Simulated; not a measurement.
# KRh4O8, r2SCAN: a self-consistent calculation at fixed positions

Program: an electronic-structure code (development build), plane waves with its own PAW datasets. The cell is a known structure type with other elements put in, at an estimated volume. It was generated, and needn't be a real material.

## Input

Lengths are in Å, energies in eV and positions fractional. Keys for the starting density, mixing and convergence are left out.

```yaml
crystal:
  lattice:
    - [0.0, 0.0, 3.169209]
    - [4.9932, -4.9932, 1.584605]
    - [4.9932, 4.9932, -1.584605]
  atoms:
    - { symbol: K, position: [0.5, 0.0, 0.0] }
    - { symbol: Rh, position: [0.16757, 0.18266, 0.5178] }
    - { symbol: Rh, position: [0.35023, 0.4822, 0.18266] }
    - { symbol: Rh, position: [0.83243, 0.81734, 0.4822] }
    - { symbol: Rh, position: [0.64977, 0.5178, 0.81734] }
    - { symbol: O, position: [0.19834, 0.95073, 0.34741] }
    - { symbol: O, position: [0.14907, 0.65259, 0.95073] }
    - { symbol: O, position: [0.80166, 0.04927, 0.65259] }
    - { symbol: O, position: [0.85093, 0.34741, 0.04927] }
    - { symbol: O, position: [0.15802, 0.38716, 0.7032] }
    - { symbol: O, position: [0.54518, 0.2968, 0.38716] }
    - { symbol: O, position: [0.84198, 0.61284, 0.2968] }
    - { symbol: O, position: [0.45482, 0.7032, 0.61284] }
kpoints:
  mp_grid: { grid: [6, 3, 3], shift: [0.0, 0.5, 0.5] }
magnetization:
  spin_polarized: false
scf:
  occupations: { method: fermi_dirac, width: 0.0388 }
  lower_state_search: "off"
hamiltonian:
  pseudopotentials: { kind: paw }
  xc: r2scan
basis:
  ecutwfc: 500
```

## Result

- Free energy: -31745.5398 eV per cell, -2441.9646 eV per atom (its zero depends on the PAW datasets)
- Energy extrapolated to zero smearing: -31745.5087 eV per cell
- Valence electrons: 125
- k-points at the start of the run: 28
- Spin: not polarised

Electrons near each atom are the smooth valence density's integral over a sphere (radii in Å: K 1.40, Rh 1.40, O 0.95). The spheres may overlap, only waves up to 11 Å⁻¹ are summed, and the values aren't ionic charges.

| Atom | Electrons |
|---|---|
| K 1 | 7.83 |
| Rh 2 | 16.67 |
| Rh 3 | 16.67 |
| Rh 4 | 16.67 |
| Rh 5 | 16.67 |
| O 6 | 5.65 |
| O 7 | 5.65 |
| O 8 | 5.65 |
| O 9 | 5.65 |
| O 10 | 5.70 |
| O 11 | 5.70 |
| O 12 | 5.70 |
| O 13 | 5.70 |

Long-wave Fourier components of the smooth valence density, as its integral over the cell times exp(-iG·r), in electrons:

| h k l | d, Å | Re | Im |
|---|---|---|---|
| 0 1 0 | 7.061 | -17.7 | 0.00 |
| 0 0 1 | 7.061 | -17.7 | 0.00 |
| 0 1 -1 | 4.993 | -22.9 | 0.00 |
| 0 1 1 | 4.993 | -22.9 | 0.00 |
| 0 2 0 | 3.531 | 11.1 | 0.00 |
| 0 0 2 | 3.531 | 11.1 | 0.00 |
| 0 2 -1 | 3.158 | 18.5 | 0.00 |
| 0 1 -2 | 3.158 | 34.3 | 0.00 |
| 0 2 1 | 3.158 | 34.3 | 0.00 |
| 0 1 2 | 3.158 | 18.5 | 0.00 |
| 1 0 0 | 3.021 | -2.56 | 0.00 |
| 1 0 -1 | 3.021 | -2.56 | 0.00 |
| 1 1 0 | 3.021 | -2.56 | 0.00 |
| 1 1 -1 | 3.021 | -2.56 | 0.00 |

This state isn't known to be the ground state.
